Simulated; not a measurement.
# NH3, BLYP: a self-consistent calculation at fixed positions

Program: an electronic-structure code (development build), plane waves with its own PAW datasets. The system is an isolated atom, molecule or cluster in a periodic box.

## Input

Lengths are in Å, energies in eV and positions fractional. Keys for the starting density, mixing and convergence are left out.

```yaml
crystal:
  lattice:
    - [10.28311, 0.0, 0.0]
    - [0.0, 10.977563, 0.0]
    - [0.0, 0.0, 10.85668]
  atoms:
    - { symbol: "N", position: [0.469024006, 0.495568419, 0.523783356] }
    - { symbol: H, position: [0.535380226, 0.435227403, 0.540724796] }
    - { symbol: H, position: [0.464619774, 0.514073406, 0.440073394] }
    - { symbol: H, position: [0.474735923, 0.564772597, 0.559926606] }
kpoints:
  mp_grid: { grid: [1, 1, 1], shift: [0.0, 0.0, 0.0] }
magnetization:
  spin_polarized: false
scf:
  occupations: { method: fermi_dirac }
  lower_state_search: "off"
hamiltonian:
  pseudopotentials: { kind: paw }
  xc: blyp
basis:
  ecutwfc: 420
```

## Result

- Free energy: -433.0006 eV per cell, -108.2501 eV per atom (its zero depends on the PAW datasets)
- Energy extrapolated to zero smearing: -433.0006 eV per cell
- Valence electrons: 8
- k-points at the start of the run: 1
- Spin: not polarised

Electrons near each atom are the smooth valence density's integral over a sphere (radii in Å: N 1.02, H 0.66). The spheres may overlap, only waves up to 11 Å⁻¹ are summed, and the values aren't ionic charges.

| Atom | Electrons |
|---|---|
| N 1 | 5.75 |
| H 2 | 1.05 |
| H 3 | 1.14 |
| H 4 | 1.33 |

Long-wave Fourier components of the smooth valence density, as its integral over the cell times exp(-iG·r), in electrons:

| h k l | d, Å | Re | Im |
|---|---|---|---|
| 0 1 0 | 10.978 | -7.61 | -0.10 |
| 0 0 1 | 10.857 | -7.55 | 1.01 |
| 1 0 0 | 10.283 | -7.50 | -1.20 |
| 0 1 1 | 7.719 | 7.21 | -0.83 |
| 0 1 -1 | 7.719 | 7.16 | 1.05 |
| 1 1 0 | 7.505 | 7.19 | 1.25 |
| 1 -1 0 | 7.505 | 7.10 | 1.07 |
| 1 0 1 | 7.466 | 7.21 | 0.19 |
| 1 0 -1 | 7.466 | 6.96 | 2.08 |
| 1 1 1 | 6.173 | -6.94 | -0.29 |
| 1 1 -1 | 6.173 | -6.66 | -2.08 |
| 1 -1 1 | 6.173 | -6.81 | -0.13 |
| 1 -1 -1 | 6.173 | -6.61 | -1.87 |
| 0 2 0 | 5.489 | 6.59 | 0.17 |

This state isn't known to be the ground state.
